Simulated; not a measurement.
# ScCa6B2, r2SCAN: a self-consistent calculation at fixed positions

Program: an electronic-structure code (development build), plane waves with its own PAW datasets. The cell is a crystal's, with a point defect. It was generated, and needn't be a real material.

## Input

Lengths are in Å, energies in eV and positions fractional. Keys for the starting density, mixing and convergence are left out.

```yaml
crystal:
  lattice:
    - [4.838598, 0.038857, -4.816636]
    - [0.012567, 4.776045, -0.02629]
    - [4.827471, -0.013724, 4.80551]
  atoms:
    - { symbol: Sc, position: [0.509512, 0.98194, 0.490319] }
    - { symbol: Ca, position: [0.258947, 0.470919, 0.750581] }
    - { symbol: Ca, position: [0.742317, 0.519059, 0.219748] }
    - { symbol: Ca, position: [0.008767, 0.024109, 0.498204] }
    - { symbol: Ca, position: [0.510203, 0.023881, 0.006304] }
    - { symbol: Ca, position: [0.220757, 0.501307, 0.25632] }
    - { symbol: Ca, position: [0.74907, 0.508731, 0.759043] }
    - { symbol: B, position: [0.990043, 0.500066, 0.46701] }
    - { symbol: B, position: [0.513431, 0.499482, 0.982904] }
kpoints:
  mp_grid: { grid: [3, 4, 3], shift: [0.0, 0.5, 0.0] }
magnetization:
  spin_polarized: false
scf:
  occupations: { method: gaussian, width: 0.029 }
  lower_state_search: "off"
hamiltonian:
  pseudopotentials: { kind: paw }
  xc: r2scan
basis:
  ecutwfc: 500
```

## Result

- Free energy: -13375.2568 eV per cell, -1486.1396 eV per atom (its zero depends on the PAW datasets)
- Energy extrapolated to zero smearing: -13375.2535 eV per cell
- Valence electrons: 77
- k-points at the start of the run: 18
- Spin: not polarised

Electrons near each atom are the smooth valence density's integral over a sphere (radii in Å: Sc 1.40, Ca 1.40, B 1.15). The spheres may overlap, only waves up to 11 Å⁻¹ are summed, and the values aren't ionic charges.

| Atom | Electrons |
|---|---|
| Sc 1 | 9.42 |
| Ca 2 | 8.62 |
| Ca 3 | 8.76 |
| Ca 4 | 8.69 |
| Ca 5 | 8.71 |
| Ca 6 | 8.75 |
| Ca 7 | 8.73 |
| B 8 | 2.81 |
| B 9 | 2.88 |

Long-wave Fourier components of the smooth valence density, as its integral over the cell times exp(-iG·r), in electrons:

| h k l | d, Å | Re | Im |
|---|---|---|---|
| 1 0 0 | 6.827 | -9.02 | 1.22 |
| 0 0 1 | 6.811 | -7.77 | -1.18 |
| 1 0 1 | 4.833 | -11.7 | 1.02 |
| 1 0 -1 | 4.811 | -11.8 | 4.24 |
| 0 1 0 | 4.776 | -11.7 | -1.35 |
| 1 1 0 | 3.934 | -10.2 | -0.84 |
| 0 1 -1 | 3.918 | -10.5 | -0.11 |
| 0 1 1 | 3.903 | -7.08 | -1.24 |
| 1 -1 0 | 3.892 | -5.40 | 0.79 |
| 2 0 0 | 3.413 | -1.32 | -4.55 |
| 1 1 -1 | 3.408 | -1.54 | -0.47 |
| 1 1 1 | 3.406 | -1.46 | 2.78 |
| 0 0 2 | 3.406 | -1.45 | 0.70 |
| 1 -1 1 | 3.388 | -1.21 | -0.91 |

This state isn't known to be the ground state.
